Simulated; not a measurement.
# K2NiO2, HSE06: a self-consistent calculation at fixed positions

Program: an electronic-structure code (development build), plane waves with its own PAW datasets. The cell is strained, with displaced atoms. It was generated, and needn't be a real material.

## Input

Lengths are in Å, energies in eV and positions fractional. Keys for the starting density, mixing and convergence are left out.

```yaml
crystal:
  lattice:
    - [-0.003665, 4.045701, -0.093305]
    - [3.948038, -0.003665, 0.07869]
    - [1.844396, 2.172542, -6.683193]
  atoms:
    - { symbol: K, position: [0.647926, 0.734101, 0.660449] }
    - { symbol: K, position: [0.329586, 0.259999, 0.313256] }
    - { symbol: Ni, position: [0.994379, 0.980557, 0.999813], spin: 2.0 }
    - { symbol: O, position: [0.938689, 0.884396, 0.260132] }
    - { symbol: O, position: [0.153539, 0.095359, 0.746329] }
kpoints:
  mp_grid: { grid: [5, 5, 3], shift: [0, 0, 0] }
magnetization:
  spin_polarized: true
scf:
  occupations: { method: fermi_dirac }
hamiltonian:
  pseudopotentials: { kind: paw }
  xc: hse06
basis:
  ecutwfc: 420
```

## Result

- Free energy: -10050.4048 eV per cell, -2010.0810 eV per atom (its zero depends on the PAW datasets)
- Energy extrapolated to zero smearing: -10050.4048 eV per cell
- Valence electrons: 48
- k-points at the start of the run: 38
- Spin: collinear
- Total spin moment of the cell: about 2.0 μB

Electrons near each atom are the smooth valence density's integral over a sphere (radii in Å: K 1.40, Ni 1.38, O 0.95). The spheres may overlap, only waves up to 11 Å⁻¹ are summed, and the values aren't ionic charges. The spin moments are the program's own, from other spheres that don't overlap.

| Atom | Electrons | Spin moment, μB |
|---|---|---|
| K 1 | 7.88 | 0.00 |
| K 2 | 7.91 | 0.00 |
| Ni 3 | 18.29 | 1.44 |
| O 4 | 5.65 | 0.22 |
| O 5 | 5.69 | 0.26 |

Long-wave Fourier components of the smooth valence density, as its integral over the cell times exp(-iG·r), in electrons:

| h k l | d, Å | Re | Im |
|---|---|---|---|
| 0 0 1 | 6.667 | 9.14 | -0.58 |
| 1 0 1 | 3.919 | 14.8 | -2.30 |
| 0 1 0 | 3.824 | 21.9 | 2.32 |
| 1 0 0 | 3.821 | 16.1 | -2.26 |
| 0 1 1 | 3.744 | 10.5 | 1.03 |
| 0 0 2 | 3.333 | -2.03 | -0.59 |
| 1 0 2 | 3.061 | 16.3 | 5.41 |
| 0 1 -1 | 3.010 | 16.8 | 0.52 |
| 1 0 -1 | 2.925 | 17.4 | 1.89 |
| 0 1 2 | 2.895 | 14.0 | 3.02 |
| 1 -1 0 | 2.824 | 29.6 | -3.72 |
| 1 1 1 | 2.823 | 29.5 | 1.45 |
| 1 -1 1 | 2.658 | 4.91 | -1.95 |
| 1 1 2 | 2.603 | 9.36 | 2.56 |

This state isn't known to be the ground state.
